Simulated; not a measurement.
# Re2F6, r2SCAN with spin-orbit coupling: a self-consistent calculation at fixed positions

Program: an electronic-structure code (development build), plane waves with its own PAW datasets. The cell is a known structure type with other elements put in, then strained and with its atoms displaced. It was generated, and needn't be a real material.

## Input

Lengths are in Å, energies in eV and positions fractional. Keys for the starting density, mixing and convergence are left out.

```yaml
crystal:
  lattice:
    - [2.591186, 4.820393, -0.101666]
    - [-2.609453, 4.83094, -0.124974]
    - [0.021539, -0.120918, 4.995866]
  atoms:
    - { symbol: Re, position: [0.338278, 0.333753, 0.255624], spin: 2, spin_axis: [0.00431, -0.0242, 0.9997] }
    - { symbol: Re, position: [0.67016, 0.670294, 0.766739], spin: -2, spin_axis: [0.00431, -0.0242, 0.9997] }
    - { symbol: F, position: [0.330664, 0.681088, 0.009621] }
    - { symbol: F, position: [0.342523, 0.988856, 0.491399] }
    - { symbol: F, position: [0.005805, 0.333569, 0.996882] }
    - { symbol: F, position: [0.674878, 0.337007, 0.498887] }
    - { symbol: F, position: [0.670168, 0.983903, 0.008115] }
    - { symbol: F, position: [0.013848, 0.667332, 0.505102] }
kpoints:
  mp_grid: { grid: [4, 4, 4], shift: [0.0, 0.0, 0.0] }
magnetization:
  noncollinear: true
  spin_orbit: true
scf:
  occupations: { method: methfessel_paxton, width: 0.1145 }
hamiltonian:
  pseudopotentials: { kind: paw_fr }
  xc: r2scan
basis:
  ecutwfc: 500
```

## Result

- Free energy: -26565.5015 eV per cell, -3320.6877 eV per atom (its zero depends on the PAW datasets)
- Energy extrapolated to zero smearing: -26565.5015 eV per cell
- Valence electrons: 72
- k-points at the start of the run: 64
- Spin: spinor wavefunctions
- Total spin moment of the cell: about (0.1, 0.0, 0.0) μB

Electrons near each atom are the smooth valence density's integral over a sphere (radii in Å: Re 1.40, F 0.96). The spheres may overlap, only waves up to 11 Å⁻¹ are summed, and the values aren't ionic charges. The spin moments are the program's own, under a smooth weight round each atom that overlaps its neighbours', so an atom can show some of a neighbour's spin and they needn't add up to the total.

| Atom | Electrons | Spin moment (x, y, z), μB |
|---|---|---|
| Re 1 | 13.04 | 0.04, -0.05, 1.33 |
| Re 2 | 13.10 | 0.02, 0.04, -1.33 |
| F 3 | 6.66 | 0.01, 0.00, -0.01 |
| F 4 | 6.67 | 0.01, 0.00, -0.05 |
| F 5 | 6.70 | 0.01, 0.00, -0.06 |
| F 6 | 6.69 | 0.00, 0.00, -0.01 |
| F 7 | 6.72 | 0.00, 0.00, 0.00 |
| F 8 | 6.68 | 0.01, 0.00, 0.10 |

Long-wave Fourier components of the smooth valence density, as its integral over the cell times exp(-iG·r), in electrons:

| h k l | d, Å | Re | Im |
|---|---|---|---|
| 0 0 1 | 4.992 | 0.75 | -0.83 |
| 1 1 0 | 4.822 | -11.3 | -0.45 |
| 0 1 0 | 4.584 | -10.4 | 1.59 |
| 1 0 0 | 4.570 | -10.8 | -0.17 |
| 1 1 -1 | 3.554 | -17.4 | -0.67 |
| 0 1 -1 | 3.428 | 15.7 | 1.90 |
| 1 0 -1 | 3.396 | 15.8 | -0.24 |
| 1 1 1 | 3.388 | 13.9 | -2.24 |
| 1 0 1 | 3.346 | -15.7 | 2.21 |
| 0 1 1 | 3.326 | -14.9 | 1.16 |
| 1 2 0 | 2.739 | -1.10 | -0.51 |
| 2 1 0 | 2.730 | 0.48 | 0.06 |
| 1 -1 0 | 2.600 | -1.88 | 0.54 |
| 0 0 2 | 2.496 | 15.9 | 1.28 |

This state isn't known to be the ground state.
